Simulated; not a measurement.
# H2Zn2Ba2Rh2Nb8, a composed functional: a self-consistent calculation at fixed positions

Program: an electronic-structure code (development build), plane waves with its own PAW datasets. The cell is a stack of two films. It was generated, and needn't be a real material.

## Input

Lengths are in Å, energies in eV and positions fractional. Keys for the starting density, mixing and convergence are left out.

```yaml
crystal:
  lattice:
    - [6.068594, -0.168801, 0.191397]
    - [-0.113216, 3.934766, 0.101098]
    - [0.398862, 0.314118, 12.488524]
  atoms:
    - { symbol: H, position: [0.390837, 0.461922, 0.068382] }
    - { symbol: H, position: [0.890856, 0.970401, 0.133984] }
    - { symbol: Zn, position: [0.008914, 0.452099, 0.0607] }
    - { symbol: Zn, position: [0.507152, 0.958685, 0.130138] }
    - { symbol: Ba, position: [0.657899, 0.190684, 0.588548] }
    - { symbol: Ba, position: [0.139578, 0.681666, 0.278732] }
    - { symbol: Rh, position: [0.687765, 0.684029, 0.934496] }
    - { symbol: Rh, position: [0.184669, 0.685559, 0.674249] }
    - { symbol: Nb, position: [0.882632, 0.190043, 0.358511] }
    - { symbol: Nb, position: [0.388296, 0.667975, 0.514697] }
    - { symbol: Nb, position: [0.401062, 0.189359, 0.307737] }
    - { symbol: Nb, position: [0.915213, 0.70236, 0.559595] }
    - { symbol: Nb, position: [0.495185, 0.674501, 0.772236] }
    - { symbol: Nb, position: [0.995582, 0.701471, 0.841584] }
    - { symbol: Nb, position: [0.687385, 0.181177, 0.927407] }
    - { symbol: Nb, position: [0.183896, 0.180008, 0.693709] }
kpoints:
  mp_grid: { grid: [3, 5, 2], shift: [0.5, 0.5, 0.0] }
magnetization:
  spin_polarized: false
scf:
  occupations: { method: fermi_dirac }
  lower_state_search: "off"
hamiltonian:
  pseudopotentials: { kind: paw }
  xc: { exchange: { slater: 0.82, rpbe: 0.18 }, correlation: pbe }
basis:
  ecutwfc: 420
```

## Result

- Free energy: -65915.1144 eV per cell, -4119.6946 eV per atom (its zero depends on the PAW datasets)
- Energy extrapolated to zero smearing: -65914.8699 eV per cell
- Valence electrons: 184
- k-points at the start of the run: 16
- Spin: not polarised

Electrons near each atom are the smooth valence density's integral over a sphere (radii in Å: H 0.66, Zn 1.40, Ba 1.40, Rh 1.40, Nb 1.40). The spheres may overlap, only waves up to 11 Å⁻¹ are summed, and the values aren't ionic charges.

| Atom | Electrons |
|---|---|
| H 1 | 0.47 |
| H 2 | 0.49 |
| Zn 3 | 11.06 |
| Zn 4 | 11.25 |
| Ba 5 | 8.07 |
| Ba 6 | 8.02 |
| Rh 7 | 18.46 |
| Rh 8 | 18.92 |
| Nb 9 | 11.34 |
| Nb 10 | 11.59 |
| Nb 11 | 11.52 |
| Nb 12 | 11.94 |
| Nb 13 | 11.64 |
| Nb 14 | 11.96 |
| Nb 15 | 13.17 |
| Nb 16 | 13.24 |

Long-wave Fourier components of the smooth valence density, as its integral over the cell times exp(-iG·r), in electrons:

| h k l | d, Å | Re | Im |
|---|---|---|---|
| 0 0 1 | 12.456 | -2.54 | 27.3 |
| 0 0 2 | 6.228 | -2.90 | -2.12 |
| 1 0 0 | 6.051 | 1.47 | 0.03 |
| 1 0 1 | 5.589 | -4.54 | 31.0 |
| 1 0 -1 | 5.308 | -7.65 | 20.3 |
| 1 0 2 | 4.490 | -27.1 | 31.2 |
| 1 0 -2 | 4.204 | 24.9 | 35.5 |
| 0 0 3 | 4.152 | 17.3 | 12.8 |
| 0 1 0 | 3.926 | -9.86 | 22.7 |
| 0 1 1 | 3.803 | -30.2 | -13.4 |
| 0 1 -1 | 3.688 | 25.1 | 15.7 |
| 1 0 3 | 3.534 | -7.33 | -15.6 |
| 0 1 2 | 3.404 | -2.84 | 3.46 |
| 1 -1 0 | 3.386 | -23.0 | 3.52 |

This state isn't known to be the ground state.
